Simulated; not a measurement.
# O8La4AuDy, PBE: a self-consistent calculation at fixed positions

Program: an electronic-structure code (development build), plane waves with its own PAW datasets. The cell is a known structure type with other elements put in, then strained and with its atoms displaced. It was generated, and needn't be a real material.

## Input

Lengths are in Å, energies in eV and positions fractional. Keys for the starting density, mixing and convergence are left out.

```yaml
crystal:
  lattice:
    - [-6.070992, 0.063803, 0.070128]
    - [0.063736, -5.970821, 0.06202]
    - [-0.107649, 2.91832, 6.441693]
  atoms:
    - { symbol: O, position: [0.723224, 0.746806, 0.006547] }
    - { symbol: O, position: [0.252949, 0.232357, 0.992195] }
    - { symbol: O, position: [0.747479, 0.255405, 0.99997] }
    - { symbol: O, position: [0.26067, 0.762286, 0.983638] }
    - { symbol: La, position: [0.998787, 0.164756, 0.309726] }
    - { symbol: La, position: [0.000935, 0.837417, 0.692547] }
    - { symbol: La, position: [0.516142, 0.359958, 0.699035] }
    - { symbol: La, position: [0.509606, 0.651345, 0.311517] }
    - { symbol: Au, position: [0.492161, 0.970478, 0.991003] }
    - { symbol: O, position: [0.7361, 0.999272, 0.494611] }
    - { symbol: O, position: [0.245735, 0.48951, 0.511213] }
    - { symbol: O, position: [0.2522, 0.02053, 0.495596] }
    - { symbol: O, position: [0.747562, 0.493748, 0.493098] }
    - { symbol: Dy, position: [0.979972, 0.491915, 0.001084] }
kpoints:
  mp_grid: { grid: [3, 4, 3], shift: [0.0, 0.0, 0.5] }
magnetization:
  spin_polarized: false
scf:
  occupations: { method: fermi_dirac }
  lower_state_search: "off"
hamiltonian:
  pseudopotentials: { kind: paw }
  xc: pbe
basis:
  ecutwfc: 420
```

## Result

- Free energy: -53307.8222 eV per cell, -3807.7016 eV per atom (its zero depends on the PAW datasets)
- Energy extrapolated to zero smearing: -53307.4017 eV per cell
- Valence electrons: 131
- k-points at the start of the run: 19
- Spin: not polarised

Electrons near each atom are the smooth valence density's integral over a sphere (radii in Å: O 0.95, La 1.40, Au 1.40, Dy 1.40). The spheres may overlap, only waves up to 11 Å⁻¹ are summed, and the values aren't ionic charges.

| Atom | Electrons |
|---|---|
| O 1 | 5.68 |
| O 2 | 5.59 |
| O 3 | 5.68 |
| O 4 | 5.73 |
| La 5 | 8.21 |
| La 6 | 8.15 |
| La 7 | 8.21 |
| La 8 | 8.18 |
| Au 9 | 18.32 |
| O 10 | 5.64 |
| O 11 | 5.64 |
| O 12 | 5.60 |
| O 13 | 5.68 |
| Dy 14 | 18.37 |

Long-wave Fourier components of the smooth valence density, as its integral over the cell times exp(-iG·r), in electrons:

| h k l | d, Å | Re | Im |
|---|---|---|---|
| 0 0 1 | 6.470 | 22.4 | 1.51 |
| 1 0 0 | 6.069 | -1.34 | 2.57 |
| 0 1 0 | 5.464 | -1.71 | 1.03 |
| 0 1 -1 | 5.377 | 1.11 | 2.80 |
| 1 0 1 | 4.479 | 1.17 | -0.17 |
| 1 0 -1 | 4.375 | -1.92 | 1.93 |
| 1 -1 1 | 4.084 | -16.1 | -1.15 |
| 1 -1 0 | 4.080 | -15.8 | 0.31 |
| 1 1 0 | 4.041 | -16.4 | -9.18 |
| 1 1 -1 | 3.967 | -13.4 | -8.51 |
| 0 1 1 | 3.532 | -1.21 | 2.70 |
| 0 1 -2 | 3.462 | -0.07 | -1.98 |
| 0 0 2 | 3.235 | 49.9 | 3.17 |
| 1 1 1 | 3.061 | -39.4 | -5.86 |

This state isn't known to be the ground state.
